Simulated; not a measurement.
# CeSn2Ni2, a composed functional: a self-consistent calculation at fixed positions

Program: an electronic-structure code (development build), plane waves with its own PAW datasets. The cell matches entry 1525303 of the Crystallography Open Database, at 1.025 times its volume per atom.

## Input

Lengths are in Å, energies in eV and positions fractional. Keys for the starting density, mixing and convergence are left out.

```yaml
crystal:
  lattice:
    - [0.0, 4.472646, 0.0]
    - [4.472646, 0.0, 0.0]
    - [2.236323, 2.236323, -5.111883]
  atoms:
    - { symbol: Ce, position: [0.0, 0.0, 0.0] }
    - { symbol: Sn, position: [0.371, 0.371, 0.258] }
    - { symbol: Sn, position: [0.629, 0.629, 0.742] }
    - { symbol: Ni, position: [0.75, 0.25, 0.5] }
    - { symbol: Ni, position: [0.25, 0.75, 0.5] }
kpoints:
  mp_grid: { grid: [5, 5, 4], shift: [0.0, 0.0, 0.5] }
magnetization:
  spin_polarized: false
scf:
  occupations: { method: fermi_dirac, width: 0.0218 }
  lower_state_search: standard
hamiltonian:
  pseudopotentials: { kind: paw }
  xc: { exchange: r2scan, correlation: pbe }
basis:
  ecutwfc: 500
```

## Result

- Free energy: -30356.6369 eV per cell, -6071.3274 eV per atom (its zero depends on the PAW datasets)
- Energy extrapolated to zero smearing: -30356.6310 eV per cell
- Valence electrons: 76
- k-points at the start of the run: 30
- Spin: not polarised

Electrons near each atom are the smooth valence density's integral over a sphere (radii in Å: Ce 1.40, Sn 1.40, Ni 1.38). The spheres may overlap, only waves up to 11 Å⁻¹ are summed, and the values aren't ionic charges.

| Atom | Electrons |
|---|---|
| Ce 1 | 9.15 |
| Sn 2 | 12.54 |
| Sn 3 | 12.54 |
| Ni 4 | 17.66 |
| Ni 5 | 17.66 |

Long-wave Fourier components of the smooth valence density, as the integral over the cell of the density times exp(-iG·r), in electrons:

| h k l | d, Å | Re | Im |
|---|---|---|---|
| 0 0 1 | 5.112 | -25.4 | 0.00 |
| 0 1 0 | 4.098 | -7.24 | 0.00 |
| 0 1 1 | 4.098 | -7.24 | 0.00 |
| 1 0 0 | 4.098 | -7.24 | 0.00 |
| 1 0 1 | 4.098 | -7.24 | 0.00 |
| 1 1 1 | 3.163 | -6.15 | 0.00 |
| 1 -1 0 | 3.163 | -6.15 | 0.00 |
| 0 1 2 | 2.711 | 15.0 | 0.00 |
| 0 1 -1 | 2.711 | 15.0 | 0.00 |
| 1 0 2 | 2.711 | 15.0 | 0.00 |
| 1 0 -1 | 2.711 | 15.0 | 0.00 |
| 1 1 0 | 2.689 | 28.7 | 0.00 |
| 1 1 2 | 2.689 | 28.7 | 0.00 |
| 1 -1 1 | 2.689 | 28.7 | 0.00 |

This state isn't known to be the ground state. Spin polarisation was switched off, and a magnetic state may lie much lower.
